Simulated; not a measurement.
# KLuC2, r2SCAN0: a self-consistent calculation at fixed positions

Program: an electronic-structure code (development build), plane waves with its own PAW datasets. The cell is a known structure type with other elements put in, then strained and with its atoms displaced. It was generated, and needn't be a real material.

## Input

Lengths are in Å, energies in eV and positions fractional. Keys for the starting density, mixing and convergence are left out.

```yaml
crystal:
  lattice:
    - [3.545097, 0.014162, 0.001447]
    - [-1.760284, 3.090211, 0.004038]
    - [-1.765829, 1.03535, 6.527741]
  atoms:
    - { symbol: K, position: [0.002865, 0.077353, 0.006839] }
    - { symbol: Lu, position: [0.529655, 0.518703, 0.490643] }
    - { symbol: C, position: [0.204759, 0.7081, 0.705141] }
    - { symbol: C, position: [0.82413, 0.316804, 0.303041] }
kpoints:
  mp_grid: { grid: [4, 4, 2], shift: [0, 0, 0] }
magnetization:
  spin_polarized: false
scf:
  occupations: { method: fermi_dirac, width: 0.0204 }
hamiltonian:
  pseudopotentials: { kind: paw }
  xc: r2scan0
basis:
  ecutwfc: 500
```

## Result

The hybrid ran on the mesh above. Its free energy and density were then corrected to a 6×6×3 mesh, by adding the change that an r2SCAN run showed between the two meshes.

- Free energy: -16778.0153 eV per cell, -4194.5038 eV per atom (its zero depends on the PAW datasets)
- Valence electrons: 42
- k-points at the start of the run: 20
- Spin: not polarised

Electrons near each atom are the smooth valence density's integral over a sphere (radii in Å: K 1.40, Lu 1.40, C 1.06). The spheres may overlap, only waves up to 11 Å⁻¹ are summed, and the values aren't ionic charges.

| Atom | Electrons |
|---|---|
| K 1 | 7.95 |
| Lu 2 | 23.12 |
| C 3 | 3.35 |
| C 4 | 3.45 |

Long-wave Fourier components of the smooth valence density, as its integral over the cell times exp(-iG·r), in electrons:

| h k l | d, Å | Re | Im |
|---|---|---|---|
| 0 0 1 | 6.527 | -17.2 | -1.63 |
| 0 0 2 | 3.263 | 19.1 | 1.95 |
| 0 1 0 | 3.058 | -14.4 | -0.19 |
| 1 0 0 | 3.051 | -10.1 | 3.01 |
| 1 -1 -1 | 3.030 | -11.4 | 4.71 |
| 0 1 1 | 2.956 | 17.7 | -3.11 |
| 1 0 -1 | 2.943 | 17.0 | -3.72 |
| 1 -1 0 | 2.925 | 16.9 | 1.13 |
| 1 0 1 | 2.614 | 22.9 | -2.67 |
| 0 1 -1 | 2.614 | 23.4 | -4.85 |
| 1 -1 -2 | 2.600 | 22.3 | -0.42 |
| 0 1 2 | 2.433 | -8.80 | -2.48 |
| 1 0 -2 | 2.422 | -9.43 | 4.68 |
| 1 -1 1 | 2.413 | -10.1 | 1.73 |

This state isn't known to be the ground state.
